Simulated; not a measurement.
# Tl3I3Ir3, r2SCANh: a self-consistent calculation at fixed positions

Program: an electronic-structure code (development build), plane waves with its own PAW datasets. The cell is a known structure type with other elements put in, at an estimated volume. It was generated, and needn't be a real material.

## Input

Lengths are in Å, energies in eV and positions fractional. Keys for the starting density, mixing and convergence are left out.

```yaml
crystal:
  lattice:
    - [8.33007, 0.0, 0.0]
    - [-4.165035, 7.214054, 0.0]
    - [0.0, 0.0, 3.993514]
  atoms:
    - { symbol: Tl, position: [0.245, 0.0, 0.0] }
    - { symbol: Tl, position: [0.755, 0.755, 0.0] }
    - { symbol: Tl, position: [0.0, 0.245, 0.0] }
    - { symbol: I, position: [0.585, 0.0, 0.5] }
    - { symbol: I, position: [0.415, 0.415, 0.5] }
    - { symbol: I, position: [0.0, 0.585, 0.5] }
    - { symbol: Ir, position: [0.3333, 0.6667, 0.0] }
    - { symbol: Ir, position: [0.6667, 0.3333, 0.0] }
    - { symbol: Ir, position: [0.0, 0.0, 0.5] }
kpoints:
  mp_grid: { grid: [2, 2, 3], shift: [0, 0, 0] }
magnetization:
  spin_polarized: false
scf:
  occupations: { method: gaussian, width: 0.0997 }
hamiltonian:
  pseudopotentials: { kind: paw }
  xc: r2scanh
basis:
  ecutwfc: 500
```

## Result

The hybrid ran on the mesh above. Its free energy and density were then corrected to a 3×3×5 mesh, by adding the change that an r2SCAN run showed between the two meshes.

- Free energy: -92790.0809 eV per cell, -10310.0090 eV per atom (its zero depends on the PAW datasets)
- Valence electrons: 141
- k-points at the start of the run: 6
- Spin: not polarised

Electrons near each atom are the smooth valence density's integral over a sphere (radii in Å: Tl 1.40, I 1.40, Ir 1.40). The spheres may overlap, only waves up to 11 Å⁻¹ are summed, and the values aren't ionic charges.

| Atom | Electrons |
|---|---|
| Tl 1 | 11.23 |
| Tl 2 | 11.23 |
| Tl 3 | 11.23 |
| I 4 | 14.95 |
| I 5 | 14.95 |
| I 6 | 14.95 |
| Ir 7 | 15.53 |
| Ir 8 | 15.53 |
| Ir 9 | 15.84 |

Long-wave Fourier components of the smooth valence density, as its integral over the cell times exp(-iG·r), in electrons:

| h k l | d, Å | Re | Im |
|---|---|---|---|
| 1 0 0 | 7.214 | 1.16 | 0.00 |
| 0 1 0 | 7.214 | 1.16 | 0.00 |
| 1 -1 0 | 7.214 | 1.14 | 0.00 |
| 1 1 0 | 4.165 | 14.2 | 6.25 |
| 2 -1 0 | 4.165 | 14.2 | -6.25 |
| 1 -2 0 | 4.165 | 14.2 | 6.25 |
| 0 0 1 | 3.994 | 1.93 | 0.00 |
| 2 0 0 | 3.607 | 14.6 | 0.00 |
| 0 2 0 | 3.607 | 14.6 | 0.00 |
| 2 -2 0 | 3.607 | 14.7 | 0.00 |
| 0 1 1 | 3.494 | -6.18 | 0.00 |
| 0 1 -1 | 3.494 | -6.18 | 0.00 |
| 1 0 1 | 3.494 | -6.18 | 0.00 |
| 1 0 -1 | 3.494 | -6.18 | 0.00 |

This state isn't known to be the ground state.
